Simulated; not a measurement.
# KP, PBE: a self-consistent calculation at fixed positions

Program: an electronic-structure code (development build), plane waves with its own PAW datasets. The cell is a known structure type with other elements put in, at an estimated volume, with no exact symmetry. It was generated, and needn't be a real material.

## Input

Lengths are in Å, energies in eV and positions fractional. Keys for the starting density, mixing and convergence are left out.

```yaml
crystal:
  lattice:
    - [0.05124198, 2.80867039, 2.8878642]
    - [2.84405231, 0.04464039, 2.8944658]
    - [2.80043816, 2.77165885, 0.08825352]
  atoms:
    - { symbol: K, position: [0.072958, 0.043974, 0.993236] }
    - { symbol: P, position: [0.513789, 0.523402, 0.489395] }
kpoints:
  mp_grid: { grid: [6, 6, 6], shift: [0.5, 0.0, 0.0] }
magnetization:
  spin_polarized: false
scf:
  occupations: { method: fermi_dirac }
  lower_state_search: "off"
hamiltonian:
  pseudopotentials: { kind: paw }
  xc: pbe
basis:
  ecutwfc: 420
```

## Result

- Free energy: -2290.6019 eV per cell, -1145.3010 eV per atom (its zero depends on the PAW datasets)
- Energy extrapolated to zero smearing: -2290.5351 eV per cell
- Valence electrons: 14
- k-points at the start of the run: 108
- Spin: not polarised

Electrons near each atom are the smooth valence density's integral over a sphere (radii in Å: K 1.40, P 1.39). The spheres may overlap, only waves up to 11 Å⁻¹ are summed, and the values aren't ionic charges.

| Atom | Electrons |
|---|---|
| K 1 | 8.15 |
| P 2 | 4.20 |

Long-wave Fourier components of the smooth valence density, as its integral over the cell times exp(-iG·r), in electrons:

| h k l | d, Å | Re | Im |
|---|---|---|---|
| 1 1 1 | 3.307 | 2.15 | -3.15 |
| 0 1 0 | 3.238 | 3.17 | -1.17 |
| 1 0 0 | 3.229 | 2.80 | -2.21 |
| 0 0 1 | 3.172 | 3.34 | 0.09 |
| 1 1 0 | 2.845 | 5.07 | -3.54 |
| 0 1 1 | 2.795 | 6.03 | -1.19 |
| 1 0 1 | 2.767 | 5.71 | -1.88 |
| 1 2 1 | 2.028 | 2.03 | -2.59 |
| 2 1 1 | 2.013 | 1.54 | -2.80 |
| 1 1 2 | 1.968 | 2.55 | -1.75 |
| 1 -1 0 | 1.965 | 3.08 | -0.50 |
| 1 0 -1 | 1.961 | 2.78 | -1.41 |
| 0 1 -1 | 1.955 | 2.96 | -0.95 |
| 2 2 1 | 1.739 | 0.31 | -2.18 |

This state isn't known to be the ground state.
